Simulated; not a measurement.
# Cl4Al2, PBE: a self-consistent calculation at fixed positions

Program: an electronic-structure code (development build), plane waves with its own PAW datasets. The cell is a known structure type with other elements put in, at an estimated volume. It was generated, and needn't be a real material.

## Input

Lengths are in Å, energies in eV and positions fractional. Keys for the starting density, mixing and convergence are left out.

```yaml
crystal:
  lattice:
    - [0.0, 0.0, 5.482942]
    - [5.543782, 0.0, 0.0]
    - [2.771891, 5.143602, -2.741471]
  atoms:
    - { symbol: Cl, position: [0.11171, 0.09529, 0.22342] }
    - { symbol: Cl, position: [0.88829, 0.90471, 0.77658] }
    - { symbol: Cl, position: [0.38829, 0.31871, 0.77658] }
    - { symbol: Cl, position: [0.61171, 0.68129, 0.22342] }
    - { symbol: Al, position: [0.25, 0.0, 0.0] }
    - { symbol: Al, position: [0.75, 0.0, 0.0] }
kpoints:
  mp_grid: { grid: [4, 4, 4], shift: [0.0, 0.0, 0.0] }
magnetization:
  spin_polarized: false
scf:
  occupations: { method: fermi_dirac }
  lower_state_search: "off"
hamiltonian:
  pseudopotentials: { kind: paw }
  xc: pbe
basis:
  ecutwfc: 420
```

## Result

- Free energy: -5394.1205 eV per cell, -899.0201 eV per atom (its zero depends on the PAW datasets)
- Energy extrapolated to zero smearing: -5394.0313 eV per cell
- Valence electrons: 34
- k-points at the start of the run: 18
- Spin: not polarised

Electrons near each atom are the smooth valence density's integral over a sphere (radii in Å: Cl 1.28, Al 1.40). The spheres may overlap, only waves up to 11 Å⁻¹ are summed, and the values aren't ionic charges.

| Atom | Electrons |
|---|---|
| Cl 1 | 6.38 |
| Cl 2 | 6.38 |
| Cl 3 | 6.38 |
| Cl 4 | 6.38 |
| Al 5 | 3.10 |
| Al 6 | 3.10 |

Long-wave Fourier components of the smooth valence density, as its integral over the cell times exp(-iG·r), in electrons:

| h k l | d, Å | Re | Im |
|---|---|---|---|
| 0 0 1 | 5.144 | 6.90 | 0.00 |
| 0 1 0 | 4.880 | 7.38 | 0.00 |
| 0 1 1 | 4.880 | 7.38 | 0.00 |
| 1 1 1 | 3.107 | -13.7 | 0.00 |
| 1 1 -1 | 3.107 | 13.7 | 0.00 |
| 1 -1 0 | 3.107 | 13.7 | 0.00 |
| 1 -1 -2 | 3.107 | -13.7 | 0.00 |
| 0 1 2 | 2.916 | -0.99 | 0.00 |
| 0 1 -1 | 2.916 | -0.99 | 0.00 |
| 0 2 1 | 2.772 | -9.73 | 0.00 |
| 2 0 -1 | 2.741 | 11.8 | 0.00 |
| 0 0 2 | 2.572 | -9.67 | 0.00 |
| 0 2 0 | 2.440 | -1.23 | 0.00 |
| 0 2 2 | 2.440 | -1.23 | 0.00 |

This state isn't known to be the ground state.
